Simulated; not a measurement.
# Yb2N4H8, PBE: a self-consistent calculation at fixed positions

Program: an electronic-structure code (development build), plane waves with its own PAW datasets. The cell is a slab in vacuum. It was generated, and needn't be a real material.

## Input

Lengths are in Å, energies in eV and positions fractional. Keys for the starting density, mixing and convergence are left out.

```yaml
crystal:
  lattice:
    - [6.425053, 0.0, 0.0]
    - [2.203334, -4.85363, 0.0]
    - [0.0, 0.0, 16.735489]
  atoms:
    - { symbol: Yb, position: [0.158505, 0.92169, 0.109169] }
    - { symbol: Yb, position: [0.567293, 0.238931, 0.035439] }
    - { symbol: "N", position: [0.753943, 0.122989, 0.175083] }
    - { symbol: "N", position: [0.150771, 0.442315, 0.106227] }
    - { symbol: "N", position: [0.344785, 0.852494, 0.246053] }
    - { symbol: "N", position: [0.562307, 0.710854, 0.028771] }
    - { symbol: H, position: [0.671343, 0.34212, 0.190145] }
    - { symbol: H, position: [0.109542, 0.454298, 0.166911] }
    - { symbol: H, position: [0.648918, 0.042533, 0.192498] }
    - { symbol: H, position: [0.981816, 0.482331, 0.077632] }
    - { symbol: H, position: [0.455471, 0.957844, 0.230811] }
    - { symbol: H, position: [0.967059, 0.536319, 0.255791] }
    - { symbol: H, position: [0.44372, 0.624007, 0.230492] }
    - { symbol: H, position: [0.698912, 0.642486, 0.064446] }
kpoints:
  mp_grid: { grid: [3, 4, 1], shift: [0.5, 0.5, 0.0] }
magnetization:
  spin_polarized: false
scf:
  occupations: { method: fermi_dirac }
  lower_state_search: "off"
hamiltonian:
  pseudopotentials: { kind: paw }
  xc: pbe
basis:
  ecutwfc: 420
```

## Result

- Free energy: -29252.4159 eV per cell, -2089.4583 eV per atom (its zero depends on the PAW datasets)
- Energy extrapolated to zero smearing: -29252.1628 eV per cell
- Valence electrons: 76
- k-points at the start of the run: 6
- Spin: not polarised

Electrons near each atom are the smooth valence density's integral over a sphere (radii in Å: Yb 1.40, N 1.02, H 0.66). The spheres may overlap, only waves up to 11 Å⁻¹ are summed, and the values aren't ionic charges.

| Atom | Electrons |
|---|---|
| Yb 1 | 21.86 |
| Yb 2 | 21.89 |
| N 3 | 5.14 |
| N 4 | 5.09 |
| N 5 | 4.88 |
| N 6 | 4.87 |
| H 7 | 0.84 |
| H 8 | 0.91 |
| H 9 | 1.04 |
| H 10 | 0.80 |
| H 11 | 0.84 |
| H 12 | 0.46 |
| H 13 | 0.77 |
| H 14 | 1.02 |

Long-wave Fourier components of the smooth valence density, as its integral over the cell times exp(-iG·r), in electrons:

| h k l | d, Å | Re | Im |
|---|---|---|---|
| 0 0 1 | 16.735 | 55.3 | -40.1 |
| 0 0 2 | 8.368 | 19.2 | -46.0 |
| 1 0 0 | 5.851 | -12.3 | -8.78 |
| 0 0 3 | 5.579 | 1.50 | -31.3 |
| 1 0 1 | 5.523 | -21.9 | -4.18 |
| 1 0 -1 | 5.523 | -1.77 | -2.53 |
| 0 1 0 | 4.854 | 17.4 | -6.62 |
| 1 1 0 | 4.848 | 22.6 | 5.21 |
| 1 0 2 | 4.795 | -25.9 | 2.29 |
| 1 0 -2 | 4.795 | -2.83 | 9.84 |
| 0 1 1 | 4.662 | 12.9 | -22.8 |
| 0 1 -1 | 4.662 | 8.39 | 2.79 |
| 1 1 1 | 4.656 | 14.0 | -4.05 |
| 1 1 -1 | 4.656 | 19.6 | 22.1 |

This state isn't known to be the ground state.
